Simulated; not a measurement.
# Y2Se6Ag2Ba2, PBE: a self-consistent calculation at fixed positions

Program: an electronic-structure code (development build), plane waves with its own PAW datasets. The cell is strained, with displaced atoms. It was generated, and needn't be a real material.

## Input

Lengths are in Å, energies in eV and positions fractional. Keys for the starting density, mixing and convergence are left out.

```yaml
crystal:
  lattice:
    - [4.272724, -0.012052, -0.027087]
    - [2.156307, -7.030968, -0.074102]
    - [0.067965, -0.091817, -10.88647]
  atoms:
    - { symbol: "Y", position: [0.044715, 0.976801, 0.002687] }
    - { symbol: "Y", position: [0.02692, 0.975427, 0.503016] }
    - { symbol: Se, position: [0.621919, 0.720016, 0.946929] }
    - { symbol: Se, position: [0.34502, 0.282468, 0.446138] }
    - { symbol: Se, position: [0.390387, 0.26072, 0.048066] }
    - { symbol: Se, position: [0.656185, 0.721362, 0.530307] }
    - { symbol: Ag, position: [0.57785, 0.915621, 0.745277] }
    - { symbol: Ag, position: [0.43992, 0.067235, 0.253199] }
    - { symbol: Se, position: [0.100995, 0.829167, 0.243555] }
    - { symbol: Se, position: [0.944606, 0.144708, 0.746756] }
    - { symbol: Ba, position: [0.243868, 0.488818, 0.750133] }
    - { symbol: Ba, position: [0.758337, 0.498643, 0.247428] }
kpoints:
  mp_grid: { grid: [5, 3, 2], shift: [0.5, 0.0, 0.5] }
magnetization:
  spin_polarized: false
scf:
  occupations: { method: fermi_dirac }
  lower_state_search: "off"
hamiltonian:
  pseudopotentials: { kind: paw }
  xc: pbe
basis:
  ecutwfc: 420
```

## Result

- Free energy: -67610.3926 eV per cell, -5634.1994 eV per atom (its zero depends on the PAW datasets)
- Energy extrapolated to zero smearing: -67610.3925 eV per cell
- Valence electrons: 176
- k-points at the start of the run: 15
- Spin: not polarised

Electrons near each atom are the smooth valence density's integral over a sphere (radii in Å: Y 1.40, Se 1.40, Ag 1.40, Ba 1.40). The spheres may overlap, only waves up to 11 Å⁻¹ are summed, and the values aren't ionic charges.

| Atom | Electrons |
|---|---|
| Y 1 | 8.79 |
| Y 2 | 8.77 |
| Se 3 | 15.12 |
| Se 4 | 15.03 |
| Se 5 | 15.06 |
| Se 6 | 15.09 |
| Ag 7 | 18.12 |
| Ag 8 | 18.14 |
| Se 9 | 15.17 |
| Se 10 | 15.12 |
| Ba 11 | 7.33 |
| Ba 12 | 7.35 |

Long-wave Fourier components of the smooth valence density, as its integral over the cell times exp(-iG·r), in electrons:

| h k l | d, Å | Re | Im |
|---|---|---|---|
| 0 0 1 | 10.885 | -0.84 | -1.77 |
| 0 1 0 | 7.024 | 40.3 | 4.90 |
| 0 1 1 | 5.948 | -6.26 | 0.71 |
| 0 1 -1 | 5.857 | 8.36 | -1.48 |
| 0 0 2 | 5.442 | -11.3 | 1.49 |
| 0 1 2 | 4.338 | -24.3 | -1.99 |
| 0 1 -2 | 4.267 | -21.8 | 4.48 |
| 1 1 0 | 4.094 | -27.3 | -2.46 |
| 1 0 0 | 4.081 | -24.5 | -4.04 |
| 1 1 1 | 3.853 | 19.2 | -0.56 |
| 1 0 1 | 3.830 | -28.4 | 2.27 |
| 1 0 -1 | 3.813 | 21.2 | -4.26 |
| 1 1 -1 | 3.811 | -10.0 | -0.71 |
| 0 0 3 | 3.628 | -1.42 | -3.05 |

This state isn't known to be the ground state.
